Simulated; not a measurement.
# Co3Sc2Sn2, r2SCAN: a self-consistent calculation at fixed positions

Program: an electronic-structure code (development build), plane waves with its own PAW datasets. The cell is a crystal's, with a point defect. It was generated, and needn't be a real material.

## Input

Lengths are in Å, energies in eV and positions fractional. Keys for the starting density, mixing and convergence are left out.

```yaml
crystal:
  lattice:
    - [-2.99403, 6.368585, 3.111201]
    - [3.179377, 0.052209, 3.192131]
    - [3.169058, 3.240543, 0.062528]
  atoms:
    - { symbol: Co, position: [0.138011, 0.429708, 0.2424] }
    - { symbol: Co, position: [0.645009, 0.880217, 0.255677] }
    - { symbol: Co, position: [0.372299, 0.136806, 0.736931] }
    - { symbol: Sc, position: [0.252798, 0.743602, 0.493622] }
    - { symbol: Sc, position: [0.74819, 0.275572, 0.460051] }
    - { symbol: Sn, position: [0.01085, 0.970088, 0.020154] }
    - { symbol: Sn, position: [0.518436, 0.488769, 0.02174] }
kpoints:
  mp_grid: { grid: [3, 5, 5], shift: [0.0, 0.5, 0.5] }
magnetization:
  spin_polarized: false
scf:
  occupations: { method: fermi_dirac, width: 0.0112 }
  lower_state_search: "off"
hamiltonian:
  pseudopotentials: { kind: paw }
  xc: r2scan
basis:
  ecutwfc: 500
```

## Result

- Free energy: -31754.3106 eV per cell, -4536.3301 eV per atom (its zero depends on the PAW datasets)
- Energy extrapolated to zero smearing: -31754.3097 eV per cell
- Valence electrons: 101
- k-points at the start of the run: 38
- Spin: not polarised

Electrons near each atom are the smooth valence density's integral over a sphere (radii in Å: Co 1.39, Sc 1.40, Sn 1.40). The spheres may overlap, only waves up to 11 Å⁻¹ are summed, and the values aren't ionic charges.

| Atom | Electrons |
|---|---|
| Co 1 | 16.74 |
| Co 2 | 16.70 |
| Co 3 | 16.66 |
| Sc 4 | 9.62 |
| Sc 5 | 9.57 |
| Sn 6 | 12.44 |
| Sn 7 | 12.39 |

Long-wave Fourier components of the smooth valence density, as its integral over the cell times exp(-iG·r), in electrons:

| h k l | d, Å | Re | Im |
|---|---|---|---|
| 1 0 0 | 7.160 | -10.8 | -10.5 |
| 1 0 1 | 3.852 | 14.0 | -9.52 |
| 0 1 1 | 3.843 | 12.5 | 13.1 |
| 0 1 0 | 3.810 | 5.02 | -5.76 |
| 1 1 1 | 3.724 | 12.6 | 9.67 |
| 1 -1 0 | 3.643 | 2.94 | 8.37 |
| 0 0 1 | 3.626 | 3.43 | -18.4 |
| 2 0 0 | 3.580 | -2.19 | -16.5 |
| 2 0 1 | 3.199 | -9.13 | 0.17 |
| 1 1 0 | 3.139 | -7.62 | 7.99 |
| 1 -1 -1 | 3.126 | -8.65 | -4.82 |
| 2 1 1 | 2.942 | -7.77 | 8.72 |
| 2 -1 0 | 2.877 | -11.6 | 11.3 |
| 1 0 -1 | 2.842 | -8.86 | 9.35 |

This state isn't known to be the ground state.
